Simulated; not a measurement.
# F4V2, a composed functional: a self-consistent calculation at fixed positions

Program: an electronic-structure code (development build), plane waves with its own PAW datasets. The cell is strained, with displaced atoms. It was generated, and needn't be a real material.

## Input

Lengths are in Å, energies in eV and positions fractional. Keys for the starting density, mixing and convergence are left out.

```yaml
crystal:
  lattice:
    - [4.914583, -0.009409, 0.004767]
    - [-0.009409, 4.980017, 0.000973]
    - [0.00321, 0.000655, 3.322885]
  atoms:
    - { symbol: F, position: [0.299671, 0.328358, 0.986866] }
    - { symbol: F, position: [0.253286, 0.775718, 0.519964] }
    - { symbol: F, position: [0.681964, 0.70319, 0.970437] }
    - { symbol: F, position: [0.825406, 0.188701, 0.46791] }
    - { symbol: V, position: [0.988999, 0.960895, 0.047928], spin: 2.0 }
    - { symbol: V, position: [0.507908, 0.485105, 0.472972], spin: 2.0 }
kpoints:
  mp_grid: { grid: [4, 4, 5], shift: [0, 0, 0] }
magnetization:
  spin_polarized: true
scf:
  occupations: { method: gaussian, width: 0.0137 }
hamiltonian:
  pseudopotentials: { kind: paw }
  xc: { preset: r2scan0, exx: 0.1 }
total_charge: -1
basis:
  ecutwfc: 500
```

## Result

- Free energy: -9067.7338 eV per cell, -1511.2890 eV per atom (its zero depends on the PAW datasets)
- Energy extrapolated to zero smearing: -9067.7338 eV per cell
- Valence electrons: 55
- k-points at the start of the run: 42
- Spin: collinear
- Total spin moment of the cell: about 7.0 μB

Electrons near each atom are the smooth valence density's integral over a sphere (radii in Å: F 0.96, V 1.40). The spheres may overlap, only waves up to 11 Å⁻¹ are summed, and the values aren't ionic charges. The spin moments are the program's own, from other spheres that don't overlap.

| Atom | Electrons | Spin moment, μB |
|---|---|---|
| F 1 | 6.79 | 0.03 |
| F 2 | 6.82 | 0.06 |
| F 3 | 6.82 | 0.04 |
| F 4 | 6.80 | 0.06 |
| V 5 | 12.32 | 2.48 |
| V 6 | 12.37 | 2.19 |

Long-wave Fourier components of the smooth valence density, as its integral over the cell times exp(-iG·r), in electrons:

| h k l | d, Å | Re | Im |
|---|---|---|---|
| 0 1 0 | 4.980 | -1.60 | 2.51 |
| 1 0 0 | 4.915 | -1.72 | 0.32 |
| 1 -1 0 | 3.505 | 20.1 | 2.58 |
| 1 1 0 | 3.491 | 21.2 | 2.11 |
| 0 0 1 | 3.323 | -0.15 | -3.09 |
| 0 1 1 | 2.765 | 6.86 | 0.80 |
| 0 1 -1 | 2.764 | 10.1 | 4.23 |
| 1 0 1 | 2.755 | 10.8 | -1.57 |
| 1 0 -1 | 2.750 | 8.13 | 2.60 |
| 0 2 0 | 2.490 | -1.21 | 4.39 |
| 2 0 0 | 2.457 | -0.30 | 3.67 |
| 1 -1 1 | 2.413 | 16.9 | -3.57 |
| 1 -1 -1 | 2.410 | 16.9 | 0.40 |
| 1 1 1 | 2.409 | -15.6 | -1.11 |

This state isn't known to be the ground state. A hybrid can settle in a wrong state on a partly filled d or f shell, so these values are doubtful.
